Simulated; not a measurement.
# NaNO2, a composed functional: a self-consistent calculation at fixed positions

Program: an electronic-structure code (development build), plane waves with its own PAW datasets. The cell matches entry 1010525 of the Crystallography Open Database, at 0.985 times its volume per atom.

## Input

Lengths are in Å, energies in eV and positions fractional. Keys for the starting density, mixing and convergence are left out.

```yaml
crystal:
  lattice:
    - [-1.76611502, 2.76608437, 2.67155991]
    - [1.76611502, -2.76608437, 2.67155991]
    - [1.76611502, 2.76608437, -2.67155991]
  atoms:
    - { symbol: Na, position: [0.583, 0.0, 0.583] }
    - { symbol: "N", position: [0.083, 0.0, 0.083] }
    - { symbol: O, position: [0.194, 0.194, 0.0] }
    - { symbol: O, position: [0.806, 0.806, 0.0] }
kpoints:
  mp_grid: { grid: [5, 6, 6], shift: [0.0, 0.5, 0.5] }
magnetization:
  spin_polarized: false
scf:
  occupations: { method: fermi_dirac, width: 0.0334 }
  lower_state_search: "off"
hamiltonian:
  pseudopotentials: { kind: paw }
  xc: { exchange: pbe, correlation: vwn5 }
basis:
  ecutwfc: 420
```

## Result

- Free energy: -3036.1130 eV per cell, -759.0283 eV per atom (its zero depends on the PAW datasets)
- Energy extrapolated to zero smearing: -3036.1130 eV per cell
- Valence electrons: 26
- k-points at the start of the run: 90
- Spin: not polarised

Electrons near each atom are the smooth valence density's integral over a sphere (radii in Å: Na 1.40, N 1.02, O 0.95). The spheres may overlap, only waves up to 11 Å⁻¹ are summed, and the values aren't ionic charges.

| Atom | Electrons |
|---|---|
| Na 1 | 8.29 |
| N 2 | 7.07 |
| O 3 | 6.29 |
| O 4 | 6.29 |

Long-wave Fourier components of the smooth valence density, as its integral over the cell times exp(-iG·r), in electrons:

| h k l | d, Å | Re | Im |
|---|---|---|---|
| 0 1 -1 | 3.843 | 0.20 | -1.65 |
| 1 0 0 | 3.843 | 0.20 | 1.65 |
| 0 0 1 | 2.977 | 5.76 | 1.66 |
| 1 -1 0 | 2.977 | 5.76 | 1.66 |
| 0 1 0 | 2.947 | 12.8 | 0.00 |
| 1 0 -1 | 2.947 | 12.8 | 0.00 |
| 1 -1 1 | 2.766 | 12.7 | -8.07 |
| 1 1 -1 | 2.672 | 2.83 | 0.00 |
| 0 1 -2 | 2.017 | 5.58 | 6.35 |
| 1 0 1 | 2.017 | 5.58 | -6.35 |
| 1 -2 1 | 2.017 | 5.58 | -6.35 |
| 2 -1 0 | 2.017 | 5.58 | -6.35 |
| 0 2 -1 | 1.988 | -7.63 | -1.53 |
| 1 1 0 | 1.988 | -7.63 | 1.53 |

This state isn't known to be the ground state.
